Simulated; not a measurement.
# Rb3Ga9, a composed functional: a self-consistent calculation at fixed positions

Program: an electronic-structure code (development build), plane waves with its own PAW datasets. The cell is a known structure type with other elements put in, at an estimated volume. It was generated, and needn't be a real material.

## Input

Lengths are in Å, energies in eV and positions fractional. Keys for the starting density, mixing and convergence are left out.

```yaml
crystal:
  lattice:
    - [0.0, 6.237231, 0.0]
    - [6.237231, 0.0, 0.0]
    - [3.118615, 3.118615, -7.721658]
  atoms:
    - { symbol: Rb, position: [0.0, 0.0, 0.0] }
    - { symbol: Ga, position: [0.606, 0.299, 0.788] }
    - { symbol: Ga, position: [0.701, 0.394, 0.212] }
    - { symbol: Ga, position: [0.606, 0.913, 0.788] }
    - { symbol: Ga, position: [0.087, 0.394, 0.212] }
    - { symbol: Ga, position: [0.5, 0.5, 0.0] }
    - { symbol: Ga, position: [0.776, 0.562, 0.448] }
    - { symbol: Ga, position: [0.438, 0.224, 0.552] }
    - { symbol: Ga, position: [0.776, 0.99, 0.448] }
    - { symbol: Ga, position: [0.01, 0.224, 0.552] }
    - { symbol: Rb, position: [0.367, 0.867, 0.266] }
    - { symbol: Rb, position: [0.133, 0.633, 0.734] }
kpoints:
  mp_grid: { grid: [3, 3, 3], shift: [0.0, 0.0, 0.0] }
magnetization:
  spin_polarized: false
scf:
  occupations: { method: fermi_dirac }
  lower_state_search: "off"
hamiltonian:
  pseudopotentials: { kind: paw }
  xc:
    exchange: { pbe: { weight: 1.0, kappa: 0.985, mu: 0.2431 } }
    correlation: { pbe: { weight: 1.0, beta: 0.0525 } }
basis:
  ecutwfc: 420
```

## Result

- Free energy: -44064.6598 eV per cell, -3672.0550 eV per atom (its zero depends on the PAW datasets)
- Energy extrapolated to zero smearing: -44064.6356 eV per cell
- Valence electrons: 144
- k-points at the start of the run: 6
- Spin: not polarised

Electrons near each atom are the smooth valence density's integral over a sphere (radii in Å: Rb 1.40, Ga 1.40). The spheres may overlap, only waves up to 11 Å⁻¹ are summed, and the values aren't ionic charges.

| Atom | Electrons |
|---|---|
| Rb 1 | 7.51 |
| Ga 2 | 12.06 |
| Ga 3 | 12.06 |
| Ga 4 | 12.06 |
| Ga 5 | 12.06 |
| Ga 6 | 12.16 |
| Ga 7 | 12.02 |
| Ga 8 | 12.02 |
| Ga 9 | 12.02 |
| Ga 10 | 12.02 |
| Rb 11 | 7.51 |
| Rb 12 | 7.51 |

Long-wave Fourier components of the smooth valence density, as its integral over the cell times exp(-iG·r), in electrons:

| h k l | d, Å | Re | Im |
|---|---|---|---|
| 0 0 1 | 7.722 | -16.2 | 0.00 |
| 0 1 0 | 5.783 | -11.9 | -26.8 |
| 0 1 1 | 5.783 | -11.9 | 26.8 |
| 1 0 0 | 5.783 | -11.9 | 26.8 |
| 1 0 1 | 5.783 | -11.9 | -26.8 |
| 1 -1 0 | 4.410 | -0.56 | 0.00 |
| 1 1 1 | 4.410 | -0.56 | 0.00 |
| 0 1 2 | 3.970 | -11.3 | 4.89 |
| 0 1 -1 | 3.970 | -11.3 | -4.89 |
| 1 0 2 | 3.970 | -11.3 | -4.89 |
| 1 0 -1 | 3.970 | -11.3 | 4.89 |
| 0 0 2 | 3.861 | 1.18 | 0.00 |
| 1 1 0 | 3.830 | 4.46 | 0.00 |
| 1 -1 1 | 3.830 | 4.46 | 0.00 |

This state isn't known to be the ground state.
